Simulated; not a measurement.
# Ge2Li4B, PBE: a self-consistent calculation at fixed positions

Program: an electronic-structure code (development build), plane waves with its own PAW datasets. The cell is a crystal's, with a point defect. It was generated, and needn't be a real material.

## Input

Lengths are in Å, energies in eV and positions fractional. Keys for the starting density, mixing and convergence are left out.

```yaml
crystal:
  lattice:
    - [4.485853, 0.077393, 0.037273]
    - [-2.175901, 3.797468, -0.031013]
    - [-2.169555, 1.220459, 5.942471]
  atoms:
    - { symbol: Ge, position: [0.404863, 0.571178, 0.246596] }
    - { symbol: Li, position: [0.278872, 0.732091, 0.804473] }
    - { symbol: B, position: [0.087455, 0.878661, 0.356886] }
    - { symbol: Li, position: [0.860466, 0.170496, 0.502322] }
    - { symbol: Ge, position: [0.71799, 0.319919, 0.12867] }
    - { symbol: Li, position: [0.96522, 0.982783, 0.982029] }
    - { symbol: Li, position: [0.577171, 0.49872, 0.633264] }
kpoints:
  mp_grid: { grid: [5, 5, 3], shift: [0.0, 0.0, 0.5] }
magnetization:
  spin_polarized: false
scf:
  occupations: { method: fermi_dirac }
  lower_state_search: "off"
hamiltonian:
  pseudopotentials: { kind: paw }
  xc: pbe
basis:
  ecutwfc: 420
```

## Result

- Free energy: -9562.3522 eV per cell, -1366.0503 eV per atom (its zero depends on the PAW datasets)
- Energy extrapolated to zero smearing: -9562.3073 eV per cell
- Valence electrons: 43
- k-points at the start of the run: 38
- Spin: not polarised

Electrons near each atom are the smooth valence density's integral over a sphere (radii in Å: Ge 1.40, Li 1.40, B 1.15). The spheres may overlap, only waves up to 11 Å⁻¹ are summed, and the values aren't ionic charges.

| Atom | Electrons |
|---|---|
| Ge 1 | 12.96 |
| Li 2 | 2.70 |
| B 3 | 2.27 |
| Li 4 | 2.92 |
| Ge 5 | 12.95 |
| Li 6 | 2.90 |
| Li 7 | 2.81 |

Long-wave Fourier components of the smooth valence density, as its integral over the cell times exp(-iG·r), in electrons:

| h k l | d, Å | Re | Im |
|---|---|---|---|
| 0 0 1 | 5.965 | 6.50 | -18.9 |
| 1 0 0 | 3.848 | -8.46 | 4.60 |
| 0 1 0 | 3.755 | -12.3 | -3.39 |
| 1 -1 -1 | 3.716 | -8.64 | -4.21 |
| 1 0 -1 | 3.583 | -2.75 | -2.53 |
| 1 -1 0 | 3.531 | -1.61 | 2.88 |
| 0 1 1 | 3.515 | -5.06 | 5.74 |
| 0 0 2 | 2.982 | -8.21 | -9.06 |
| 1 0 1 | 2.970 | 1.31 | 11.8 |
| 0 1 -1 | 2.921 | 1.71 | -13.4 |
| 1 -1 -2 | 2.877 | 3.20 | -11.4 |
| 1 -1 1 | 2.633 | -0.99 | -3.38 |
| 1 0 -2 | 2.631 | -0.38 | 3.10 |
| 0 1 2 | 2.607 | 1.15 | 0.47 |

This state isn't known to be the ground state.
